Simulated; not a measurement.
# C3N2Al6, a composed functional: a self-consistent calculation at fixed positions

Program: an electronic-structure code (development build), plane waves with its own PAW datasets. The cell is strained, with displaced atoms. It was generated, and needn't be a real material.

## Input

Lengths are in Å, energies in eV and positions fractional. Keys for the starting density, mixing and convergence are left out.

```yaml
crystal:
  lattice:
    - [1.620171, 2.84833, -0.008252]
    - [-1.619456, 2.847918, -0.014838]
    - [0.026819, -1.953512, 13.246487]
  atoms:
    - { symbol: C, position: [0.868488, 0.855939, 0.591816] }
    - { symbol: "N", position: [0.260174, 0.251369, 0.779431] }
    - { symbol: Al, position: [0.907894, 0.920069, 0.743063] }
    - { symbol: "N", position: [0.741919, 0.744083, 0.22376] }
    - { symbol: Al, position: [0.293217, 0.321328, 0.928288] }
    - { symbol: Al, position: [0.798045, 0.818642, 0.420454] }
    - { symbol: Al, position: [0.090148, 0.076563, 0.252014] }
    - { symbol: C, position: [0.010079, 0.991395, 0.001221] }
    - { symbol: Al, position: [0.19564, 0.187055, 0.573338] }
    - { symbol: C, position: [0.126988, 0.142266, 0.405289] }
    - { symbol: Al, position: [0.684642, 0.69805, 0.07323] }
kpoints:
  mp_grid: { grid: [6, 6, 2], shift: [0.5, 0.5, 0.5] }
magnetization:
  spin_polarized: false
scf:
  occupations: { method: cold, width: 0.0117 }
  lower_state_search: "off"
hamiltonian:
  pseudopotentials: { kind: paw }
  xc: { exchange: r2scan, correlation: pbe }
basis:
  ecutwfc: 500
```

## Result

- Free energy: -4774.0334 eV per cell, -434.0030 eV per atom (its zero depends on the PAW datasets)
- Energy extrapolated to zero smearing: -4774.0334 eV per cell
- Valence electrons: 40
- k-points at the start of the run: 36
- Spin: not polarised

Electrons near each atom are the smooth valence density's integral over a sphere (radii in Å: C 1.06, N 1.02, Al 1.40). The spheres may overlap, only waves up to 11 Å⁻¹ are summed, and the values aren't ionic charges.

| Atom | Electrons |
|---|---|
| C 1 | 4.22 |
| N 2 | 5.09 |
| Al 3 | 3.03 |
| N 4 | 5.11 |
| Al 5 | 2.70 |
| Al 6 | 3.25 |
| Al 7 | 3.12 |
| C 8 | 4.01 |
| Al 9 | 3.24 |
| C 10 | 4.23 |
| Al 11 | 2.71 |

Long-wave Fourier components of the smooth valence density, as its integral over the cell times exp(-iG·r), in electrons:

| h k l | d, Å | Re | Im |
|---|---|---|---|
| 0 0 1 | 13.238 | -1.17 | -0.22 |
| 0 0 2 | 6.619 | -1.38 | 0.13 |
| 0 0 3 | 4.413 | 0.78 | 0.06 |
| 0 0 4 | 3.310 | 4.91 | -0.44 |
| 1 1 -1 | 2.842 | 5.69 | 0.02 |
| 1 1 0 | 2.816 | -5.78 | -0.10 |
| 1 0 0 | 2.809 | 5.88 | -0.13 |
| 0 1 0 | 2.807 | 5.87 | 0.17 |
| 0 1 -1 | 2.791 | -5.43 | 0.05 |
| 1 0 -1 | 2.789 | -5.76 | -0.20 |
| 1 1 -2 | 2.744 | 3.83 | 0.18 |
| 1 0 1 | 2.709 | 3.84 | -0.38 |
| 0 1 1 | 2.704 | 3.94 | 0.07 |
| 1 1 1 | 2.674 | -1.91 | -0.10 |

This state isn't known to be the ground state.
